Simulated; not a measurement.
# Eu4S8Si2P, a composed functional: a self-consistent calculation at fixed positions

Program: an electronic-structure code (development build), plane waves with its own PAW datasets. The cell is a crystal's, with a point defect. It was generated, and needn't be a real material.

## Input

Lengths are in Å, energies in eV and positions fractional. Keys for the starting density, mixing and convergence are left out.

```yaml
crystal:
  lattice:
    - [6.654475, -0.010132, -0.01139]
    - [-0.010253, 6.746956, -0.014747]
    - [-2.667872, -0.013394, 7.948448]
  atoms:
    - { symbol: Eu, position: [0.777416, 0.256695, 0.46018] }
    - { symbol: Eu, position: [0.206282, 0.762589, 0.555168] }
    - { symbol: S, position: [0.005981, 0.997445, 0.245258] }
    - { symbol: S, position: [0.011868, 0.510984, 0.768147] }
    - { symbol: S, position: [0.990307, 0.002243, 0.771341] }
    - { symbol: S, position: [0.017076, 0.509006, 0.234308] }
    - { symbol: S, position: [0.415529, 0.270783, 0.138331] }
    - { symbol: S, position: [0.599545, 0.751103, 0.870098] }
    - { symbol: Eu, position: [0.694187, 0.264174, 0.914401] }
    - { symbol: Eu, position: [0.282527, 0.735278, 0.073663] }
    - { symbol: S, position: [0.401969, 0.24639, 0.557804] }
    - { symbol: S, position: [0.618233, 0.763863, 0.427633] }
    - { symbol: Si, position: [0.214648, 0.23744, 0.298287] }
    - { symbol: Si, position: [0.789329, 0.743728, 0.710065] }
    - { symbol: P, position: [0.788805, 0.738568, 0.140794] }
kpoints:
  mp_grid: { grid: [3, 3, 3], shift: [0.0, 0.0, 0.5] }
magnetization:
  spin_polarized: false
scf:
  occupations: { method: fermi_dirac }
  lower_state_search: "off"
hamiltonian:
  pseudopotentials: { kind: paw }
  xc: { exchange: { b88: 0.87, pbe: 0.13 }, correlation: pbe }
basis:
  ecutwfc: 420
```

## Result

- Free energy: -44429.4151 eV per cell, -2961.9610 eV per atom (its zero depends on the PAW datasets)
- Energy extrapolated to zero smearing: -44427.6747 eV per cell
- Valence electrons: 129
- k-points at the start of the run: 14
- Spin: not polarised

Electrons near each atom are the smooth valence density's integral over a sphere (radii in Å: Eu 1.40, S 1.32, Si 1.40, P 1.39). The spheres may overlap, only waves up to 11 Å⁻¹ are summed, and the values aren't ionic charges.

| Atom | Electrons |
|---|---|
| Eu 1 | 14.69 |
| Eu 2 | 14.70 |
| S 3 | 5.61 |
| S 4 | 5.45 |
| S 5 | 5.41 |
| S 6 | 5.60 |
| S 7 | 5.38 |
| S 8 | 5.56 |
| Eu 9 | 14.68 |
| Eu 10 | 14.69 |
| S 11 | 5.43 |
| S 12 | 5.28 |
| Si 13 | 4.05 |
| Si 14 | 4.01 |
| P 15 | 4.82 |

Long-wave Fourier components of the smooth valence density, as its integral over the cell times exp(-iG·r), in electrons:

| h k l | d, Å | Re | Im |
|---|---|---|---|
| 0 0 1 | 7.944 | -2.21 | -1.65 |
| 0 1 0 | 6.747 | -2.35 | 4.67 |
| 1 0 0 | 6.305 | 4.59 | 3.62 |
| 1 0 -1 | 5.952 | 0.43 | 1.30 |
| 0 1 -1 | 5.154 | -3.64 | 2.97 |
| 0 1 1 | 5.131 | -4.10 | 4.40 |
| 1 -1 0 | 4.617 | -31.0 | -5.54 |
| 1 1 0 | 4.597 | 32.9 | 4.51 |
| 1 -1 -1 | 4.465 | -1.76 | 5.49 |
| 1 1 -1 | 4.462 | 1.15 | -2.03 |
| 1 0 1 | 4.312 | -15.6 | 0.01 |
| 1 0 -2 | 3.984 | 16.9 | 2.15 |
| 0 0 2 | 3.972 | 18.0 | -2.26 |
| 1 -1 1 | 3.642 | 5.38 | -2.54 |

This state isn't known to be the ground state.
